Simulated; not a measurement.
# Pt3Y, a composed functional with spin-orbit coupling: a self-consistent calculation at fixed positions

Program: an electronic-structure code (development build), plane waves with its own PAW datasets. The cell is strained, with displaced atoms. It was generated, and needn't be a real material.

## Input

Lengths are in Å, energies in eV and positions fractional. Keys for the starting density, mixing and convergence are left out.

```yaml
crystal:
  lattice:
    - [3.998103, -0.030823, 0.008692]
    - [-0.030823, 4.019817, -0.003193]
    - [0.008692, -0.003193, 4.044355]
  atoms:
    - { symbol: Pt, position: [0.029733, 0.536015, 0.501576] }
    - { symbol: Pt, position: [0.459299, 0.053606, 0.507153] }
    - { symbol: Pt, position: [0.519665, 0.512465, 0.984123] }
    - { symbol: "Y", position: [0.937471, 0.039503, 0.018611] }
kpoints:
  mp_grid: { grid: [3, 3, 3], shift: [0, 0, 0] }
magnetization:
  noncollinear: true
  spin_orbit: true
scf:
  occupations: { method: fermi_dirac, width: 0.1206 }
hamiltonian:
  pseudopotentials: { kind: paw_fr }
  xc: { exchange: pbesol, correlation: pbesol, exx: { coeff: 0.109 } }
basis:
  ecutwfc: 420
```

## Result

The hybrid ran on the mesh above. Its free energy and density were then corrected to a 5×5×5 mesh, by adding the change that a PBEsol run showed between the two meshes.

- Free energy: -41079.2101 eV per cell, -10269.8025 eV per atom (its zero depends on the PAW datasets)
- Valence electrons: 65
- k-points at the start of the run: 14
- Spin: spinor wavefunctions, with every site's spin moment under 0.01 μB

Electrons near each atom are the smooth valence density's integral over a sphere (radii in Å: Pt 1.40, Y 1.40). The spheres may overlap, only waves up to 11 Å⁻¹ are summed, and the values aren't ionic charges.

| Atom | Electrons |
|---|---|
| Pt 1 | 17.15 |
| Pt 2 | 17.19 |
| Pt 3 | 17.19 |
| Y 4 | 9.34 |

Long-wave Fourier components of the smooth valence density, as its integral over the cell times exp(-iG·r), in electrons:

| h k l | d, Å | Re | Im |
|---|---|---|---|
| 0 0 1 | 4.044 | -6.51 | 1.24 |
| 0 1 0 | 4.019 | -7.00 | -2.11 |
| 1 0 0 | 3.998 | -6.63 | -1.50 |
| 1 -1 0 | 2.857 | -4.62 | -3.70 |
| 0 1 -1 | 2.853 | -5.08 | 1.92 |
| 1 0 1 | 2.849 | -5.59 | 5.80 |
| 0 1 1 | 2.849 | -5.25 | -0.57 |
| 1 0 -1 | 2.837 | -6.02 | 9.57 |
| 1 1 0 | 2.813 | -4.68 | 3.56 |
| 1 -1 1 | 2.338 | 26.3 | 6.75 |
| 1 -1 -1 | 2.329 | 25.2 | 6.55 |
| 1 1 1 | 2.311 | 26.8 | -4.99 |
| 1 1 -1 | 2.307 | 26.4 | -4.84 |
| 0 0 2 | 2.022 | 22.1 | -0.07 |

This state isn't known to be the ground state.
